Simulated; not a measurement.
# PB, r2SCAN: a self-consistent calculation at fixed positions

Program: an electronic-structure code (development build), plane waves with its own PAW datasets. The cell is a known structure type with other elements put in, then strained and with its atoms displaced. It was generated, and needn't be a real material.

## Input

Lengths are in Å, energies in eV and positions fractional. Keys for the starting density, mixing and convergence are left out.

```yaml
crystal:
  lattice:
    - [-0.03503, 3.168539, -0.00496]
    - [3.135636, -0.03503, -0.000748]
    - [1.550891, 1.570659, -2.463853]
  atoms:
    - { symbol: P, position: [0.42858, 0.432254, 0.143112] }
    - { symbol: B, position: [0.017746, 0.990436, 0.98641] }
kpoints:
  mp_grid: { grid: [7, 7, 7], shift: [0.0, 0.5, 0.5] }
magnetization:
  spin_polarized: false
scf:
  occupations: { method: methfessel_paxton, width: 0.2576 }
  lower_state_search: "off"
hamiltonian:
  pseudopotentials: { kind: paw }
  xc: r2scan
basis:
  ecutwfc: 500
```

## Result

- Free energy: -914.3593 eV per cell, -457.1796 eV per atom (its zero depends on the PAW datasets)
- Energy extrapolated to zero smearing: -914.3596 eV per cell
- Valence electrons: 8
- k-points at the start of the run: 172
- Spin: not polarised

Electrons near each atom are the smooth valence density's integral over a sphere (radii in Å: P 1.39, B 1.15). The spheres may overlap, only waves up to 11 Å⁻¹ are summed, and the values aren't ionic charges.

| Atom | Electrons |
|---|---|
| P 1 | 4.65 |
| B 2 | 2.67 |

Long-wave Fourier components of the smooth valence density, as its integral over the cell times exp(-iG·r), in electrons:

| h k l | d, Å | Re | Im |
|---|---|---|---|
| 1 0 1 | 2.668 | -0.08 | 0.56 |
| 1 0 0 | 2.660 | -0.08 | -0.71 |
| 0 1 1 | 2.645 | -0.07 | 0.78 |
| 0 1 0 | 2.644 | -0.10 | -0.48 |
| 0 0 1 | 2.461 | 1.47 | -0.65 |
| 1 -1 0 | 2.253 | 1.34 | -0.11 |
| 1 1 1 | 2.204 | 1.21 | 0.01 |
| 1 -1 1 | 1.663 | 0.02 | 0.07 |
| 1 -1 -1 | 1.661 | 0.06 | -0.11 |
| 1 1 2 | 1.644 | 0.00 | 0.12 |
| 1 1 0 | 1.640 | -0.01 | -0.11 |
| 2 0 1 | 1.584 | -0.10 | -0.01 |
| 0 2 1 | 1.567 | -0.10 | 0.02 |
| 1 0 2 | 1.459 | -0.03 | -0.24 |

This state isn't known to be the ground state.
